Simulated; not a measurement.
# LiRhF6, a composed functional: a self-consistent calculation at fixed positions

Program: an electronic-structure code (development build), plane waves with its own PAW datasets. The cell is strained, with displaced atoms. It was generated, and needn't be a real material.

## Input

Lengths are in Å, energies in eV and positions fractional. Keys for the starting density, mixing and convergence are left out.

```yaml
crystal:
  lattice:
    - [2.411154, 4.297637, 0.00183]
    - [-2.719148, 4.475459, 0.040095]
    - [0.068216, -2.902573, 4.756034]
  atoms:
    - { symbol: Li, position: [0.489674, 0.533468, 0.503414] }
    - { symbol: Rh, position: [0.998262, 0.000769, 0.996952] }
    - { symbol: F, position: [0.258169, 0.889025, 0.772222] }
    - { symbol: F, position: [0.632471, 0.252271, 0.766726] }
    - { symbol: F, position: [0.875708, 0.61256, 0.753175] }
    - { symbol: F, position: [0.76164, 0.107959, 0.251461] }
    - { symbol: F, position: [0.352815, 0.759863, 0.228868] }
    - { symbol: F, position: [0.101354, 0.379835, 0.249054] }
kpoints:
  mp_grid: { grid: [5, 4, 4], shift: [0.0, 0.0, 0.5] }
magnetization:
  spin_polarized: false
scf:
  occupations: { method: fermi_dirac }
  lower_state_search: "off"
hamiltonian:
  pseudopotentials: { kind: paw }
  xc:
    exchange: { pbe: { weight: 1.0, kappa: 0.596, mu: 0.201 } }
    correlation: pbe
basis:
  ecutwfc: 420
```

## Result

- Free energy: -11419.4669 eV per cell, -1427.4334 eV per atom (its zero depends on the PAW datasets)
- Energy extrapolated to zero smearing: -11419.3057 eV per cell
- Valence electrons: 62
- k-points at the start of the run: 40
- Spin: not polarised

Electrons near each atom are the smooth valence density's integral over a sphere (radii in Å: Li 1.40, Rh 1.40, F 0.96). The spheres may overlap, only waves up to 11 Å⁻¹ are summed, and the values aren't ionic charges.

| Atom | Electrons |
|---|---|
| Li 1 | 3.25 |
| Rh 2 | 16.57 |
| F 3 | 6.64 |
| F 4 | 6.61 |
| F 5 | 6.58 |
| F 6 | 6.60 |
| F 7 | 6.64 |
| F 8 | 6.58 |

Long-wave Fourier components of the smooth valence density, as the integral over the cell of the density times exp(-iG·r), in electrons:

| h k l | d, Å | Re | Im |
|---|---|---|---|
| 0 0 1 | 4.769 | 13.7 | 0.27 |
| 0 1 0 | 4.367 | 11.4 | 0.24 |
| 1 1 -1 | 4.177 | 10.9 | -0.11 |
| 1 0 0 | 4.102 | 12.1 | 0.33 |
| 0 1 -1 | 3.816 | 18.3 | 0.90 |
| 1 1 0 | 3.749 | 18.6 | -1.71 |
| 1 0 -1 | 3.693 | 18.0 | 0.81 |
| 0 1 1 | 2.838 | 8.76 | -0.26 |
| 1 1 -2 | 2.759 | 8.07 | 0.02 |
| 1 0 1 | 2.738 | 6.25 | -1.97 |
| 1 2 -1 | 2.615 | -3.52 | -1.36 |
| 1 -1 0 | 2.560 | -4.42 | 0.33 |
| 2 1 -1 | 2.463 | -1.98 | -0.89 |
| 0 1 -2 | 2.406 | 5.15 | -0.69 |

This state isn't known to be the ground state.
